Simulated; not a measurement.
# Co4Sc4, r2SCAN +U: a self-consistent calculation at fixed positions

Program: an electronic-structure code (development build), plane waves with its own PAW datasets. The cell is disordered. It was generated, and needn't be a real material.

## Input

Lengths are in Å, energies in eV and positions fractional. Keys for the starting density, mixing and convergence are left out.

```yaml
crystal:
  lattice:
    - [4.24133, 0.496168, 0.669116]
    - [-0.01598, 5.55661, -0.00054]
    - [-0.006999, -0.229188, 5.963962]
  atoms:
    - { symbol: Co, position: [0.284033, 0.28788, 0.931533] }
    - { symbol: Co, position: [0.803375, 0.168654, 0.399905] }
    - { symbol: Co, position: [0.318048, 0.415487, 0.435166] }
    - { symbol: Co, position: [0.334983, 0.037262, 0.5924] }
    - { symbol: Sc, position: [0.834848, 0.037272, 0.890153] }
    - { symbol: Sc, position: [0.82027, 0.615089, 0.290199] }
    - { symbol: Sc, position: [0.299302, 0.913234, 0.174485] }
    - { symbol: Sc, position: [0.545381, 0.636994, 0.756243] }
kpoints:
  mp_grid: { grid: [4, 3, 3], shift: [0.0, 0.0, 0.5] }
magnetization:
  spin_polarized: false
scf:
  occupations: { method: fermi_dirac }
  lower_state_search: "off"
hamiltonian:
  pseudopotentials: { kind: paw }
  xc: r2scan
  hubbard: { projectors: atomic, sites: [{ species: Co, l: d, u_eff: 3.29 }] }
basis:
  ecutwfc: 500
```

## Result

- Free energy: -29075.6785 eV per cell, -3634.4598 eV per atom (its zero depends on the PAW datasets)
- Energy extrapolated to zero smearing: -29075.5420 eV per cell
- Valence electrons: 112
- k-points at the start of the run: 19
- Spin: not polarised

Electrons near each atom are the smooth valence density's integral over a sphere (radii in Å: Co 1.39, Sc 1.40). The spheres may overlap, only waves up to 11 Å⁻¹ are summed, and the values aren't ionic charges.

| Atom | Electrons |
|---|---|
| Co 1 | 16.67 |
| Co 2 | 16.64 |
| Co 3 | 16.69 |
| Co 4 | 16.83 |
| Sc 5 | 9.68 |
| Sc 6 | 9.67 |
| Sc 7 | 9.80 |
| Sc 8 | 9.65 |

Eigenvalues of the Hubbard occupation matrices (for one spin):

- Co 1 3d: 0.71 0.84 0.86 0.89 0.92
- Co 2 3d: 0.66 0.76 0.87 0.92 0.94
- Co 3 3d: 0.67 0.78 0.86 0.93 0.93
- Co 4 3d: 0.68 0.81 0.86 0.91 0.92

Long-wave Fourier components of the smooth valence density, as its integral over the cell times exp(-iG·r), in electrons:

| h k l | d, Å | Re | Im |
|---|---|---|---|
| 0 0 1 | 5.892 | -16.5 | -2.40 |
| 0 1 0 | 5.513 | 9.51 | -24.6 |
| 1 0 0 | 4.244 | -14.4 | -17.6 |
| 0 1 -1 | 4.144 | -0.06 | -0.28 |
| 0 1 1 | 3.917 | 2.22 | 12.7 |
| 1 0 1 | 3.728 | 14.8 | -12.5 |
| 1 1 0 | 3.575 | -6.73 | 0.94 |
| 1 0 -1 | 3.216 | -3.63 | 9.23 |
| 1 1 1 | 3.192 | -2.58 | -6.34 |
| 1 -1 0 | 3.184 | 15.5 | 4.46 |
| 1 -1 1 | 2.993 | 9.23 | 13.3 |
| 0 0 2 | 2.946 | 11.7 | 23.6 |
| 1 1 -1 | 2.937 | -10.4 | 7.19 |
| 0 2 0 | 2.756 | 7.49 | -8.69 |

This state isn't known to be the ground state.
